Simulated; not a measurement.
# C2BiNi2, a composed functional: a self-consistent calculation at fixed positions

Program: an electronic-structure code (development build), plane waves with its own PAW datasets. The cell is a known structure type with other elements put in, at an estimated volume. It was generated, and needn't be a real material.

## Input

Lengths are in Å, energies in eV and positions fractional. Keys for the starting density, mixing and convergence are left out.

```yaml
crystal:
  lattice:
    - [0.0, 3.341527, 0.0]
    - [3.341527, 0.0, 0.0]
    - [1.67076301, 1.67076301, -5.76387549]
  atoms:
    - { symbol: C, position: [0.36, 0.36, 0.28] }
    - { symbol: C, position: [0.64, 0.64, 0.72] }
    - { symbol: Bi, position: [0.0, 0.0, 0.0] }
    - { symbol: Ni, position: [0.75, 0.25, 0.5], spin: 2.0 }
    - { symbol: Ni, position: [0.25, 0.75, 0.5], spin: 2.0 }
kpoints:
  mp_grid: { grid: [6, 6, 3], shift: [0, 0, 0] }
magnetization:
  spin_polarized: true
scf:
  occupations: { method: fermi_dirac }
hamiltonian:
  pseudopotentials: { kind: paw }
  xc: { exchange: pbesol, correlation: pbesol, exx: { coeff: 0.155 } }
basis:
  ecutwfc: 420
```

## Result

- Free energy: -24377.7252 eV per cell, -4875.5450 eV per atom (its zero depends on the PAW datasets)
- Energy extrapolated to zero smearing: -24377.7015 eV per cell
- Valence electrons: 59
- k-points at the start of the run: 34
- Spin: collinear
- Total spin moment of the cell: about 0.1 μB

Electrons near each atom are the smooth valence density's integral over a sphere (radii in Å: C 1.06, Bi 1.40, Ni 1.38). The spheres may overlap, only waves up to 11 Å⁻¹ are summed, and the values aren't ionic charges. The spin moments are the program's own, from other spheres that don't overlap.

| Atom | Electrons | Spin moment, μB |
|---|---|---|
| C 1 | 3.49 | 0.00 |
| C 2 | 3.49 | 0.00 |
| Bi 3 | 12.57 | 0.00 |
| Ni 4 | 18.18 | 0.04 |
| Ni 5 | 18.18 | 0.04 |

Long-wave Fourier components of the smooth valence density, as its integral over the cell times exp(-iG·r), in electrons:

| h k l | d, Å | Re | Im |
|---|---|---|---|
| 0 0 1 | 5.764 | -22.1 | 0.00 |
| 0 1 0 | 3.209 | 5.19 | 0.00 |
| 1 0 0 | 3.209 | 5.19 | 0.00 |
| 0 1 1 | 3.209 | 5.19 | 0.00 |
| 1 0 1 | 3.209 | 5.19 | 0.00 |
| 0 0 2 | 2.882 | 30.2 | 0.00 |
| 0 1 2 | 2.522 | 9.44 | 0.00 |
| 0 1 -1 | 2.522 | 9.45 | 0.00 |
| 1 0 2 | 2.522 | 9.44 | 0.00 |
| 1 0 -1 | 2.522 | 9.45 | 0.00 |
| 1 -1 0 | 2.363 | -14.8 | 0.00 |
| 1 1 1 | 2.363 | -14.8 | 0.00 |
| 1 1 2 | 2.186 | 27.1 | 0.00 |
| 1 -1 1 | 2.186 | 27.1 | 0.00 |

This state isn't known to be the ground state.
